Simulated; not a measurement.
# S2O10Ni2, a composed functional: a self-consistent calculation at fixed positions

Program: an electronic-structure code (development build), plane waves with its own PAW datasets. The cell is a known structure type with other elements put in, then strained and with its atoms displaced. It was generated, and needn't be a real material.

## Input

Lengths are in Å, energies in eV and positions fractional. Keys for the starting density, mixing and convergence are left out.

```yaml
crystal:
  lattice:
    - [5.988797, 0.165534, -0.175217]
    - [0.165534, 6.289489, 0.128603]
    - [-0.114769, 0.084236, 4.238165]
  atoms:
    - { symbol: S, position: [0.009106, 0.001196, 0.501601] }
    - { symbol: S, position: [0.499253, 0.499514, 0.495881] }
    - { symbol: O, position: [0.537104, 0.681966, 0.287574] }
    - { symbol: O, position: [0.815902, 0.041481, 0.29316] }
    - { symbol: O, position: [0.461796, 0.324121, 0.300423] }
    - { symbol: O, position: [0.179978, 0.957235, 0.276642] }
    - { symbol: O, position: [0.954114, 0.818682, 0.719581] }
    - { symbol: O, position: [0.691309, 0.460138, 0.721171] }
    - { symbol: O, position: [0.039134, 0.185771, 0.710558] }
    - { symbol: O, position: [0.314567, 0.532962, 0.711654] }
    - { symbol: Ni, position: [0.002471, 0.501339, 0.618827] }
    - { symbol: Ni, position: [0.49699, 0.001799, 0.384219] }
    - { symbol: O, position: [0.001828, 0.504861, 0.222769] }
    - { symbol: O, position: [0.498897, 0.004453, 0.776734] }
kpoints:
  mp_grid: { grid: [3, 3, 4], shift: [0.5, 0.5, 0.0] }
magnetization:
  spin_polarized: false
scf:
  occupations: { method: gaussian, width: 0.0925 }
  lower_state_search: "off"
hamiltonian:
  pseudopotentials: { kind: paw }
  xc: { exchange: { b88: 0.83, pbe: 0.17 }, correlation: pbe }
basis:
  ecutwfc: 420
```

## Result

- Free energy: -19170.1367 eV per cell, -1369.2955 eV per atom (its zero depends on the PAW datasets)
- Energy extrapolated to zero smearing: -19170.0825 eV per cell
- Valence electrons: 108
- k-points at the start of the run: 19
- Spin: not polarised

Electrons near each atom are the smooth valence density's integral over a sphere (radii in Å: S 1.32, O 0.95, Ni 1.38). The spheres may overlap, only waves up to 11 Å⁻¹ are summed, and the values aren't ionic charges.

| Atom | Electrons |
|---|---|
| S 1 | 10.28 |
| S 2 | 10.60 |
| O 3 | 5.94 |
| O 4 | 6.01 |
| O 5 | 5.99 |
| O 6 | 5.93 |
| O 7 | 5.85 |
| O 8 | 5.95 |
| O 9 | 5.87 |
| O 10 | 5.92 |
| Ni 11 | 18.36 |
| Ni 12 | 18.26 |
| O 13 | 5.48 |
| O 14 | 5.49 |

Long-wave Fourier components of the smooth valence density, as its integral over the cell times exp(-iG·r), in electrons:

| h k l | d, Å | Re | Im |
|---|---|---|---|
| 0 1 0 | 6.278 | -0.40 | -0.24 |
| 1 0 0 | 5.975 | 0.30 | -0.57 |
| 1 1 0 | 4.454 | -17.2 | 0.51 |
| 0 0 1 | 4.230 | -37.1 | 0.32 |
| 1 -1 0 | 4.213 | -17.1 | -0.44 |
| 0 1 1 | 3.580 | 0.58 | -19.3 |
| 1 0 -1 | 3.551 | 1.07 | -20.0 |
| 0 1 -1 | 3.441 | -0.50 | 20.5 |
| 1 0 1 | 3.362 | 0.24 | 20.4 |
| 0 2 0 | 3.139 | 45.0 | -0.29 |
| 1 -1 -1 | 3.094 | 10.7 | -0.19 |
| 1 1 -1 | 3.087 | 11.1 | 0.58 |
| 1 1 1 | 3.047 | 10.5 | -1.90 |
| 2 0 0 | 2.987 | 42.9 | 0.31 |

This state isn't known to be the ground state.
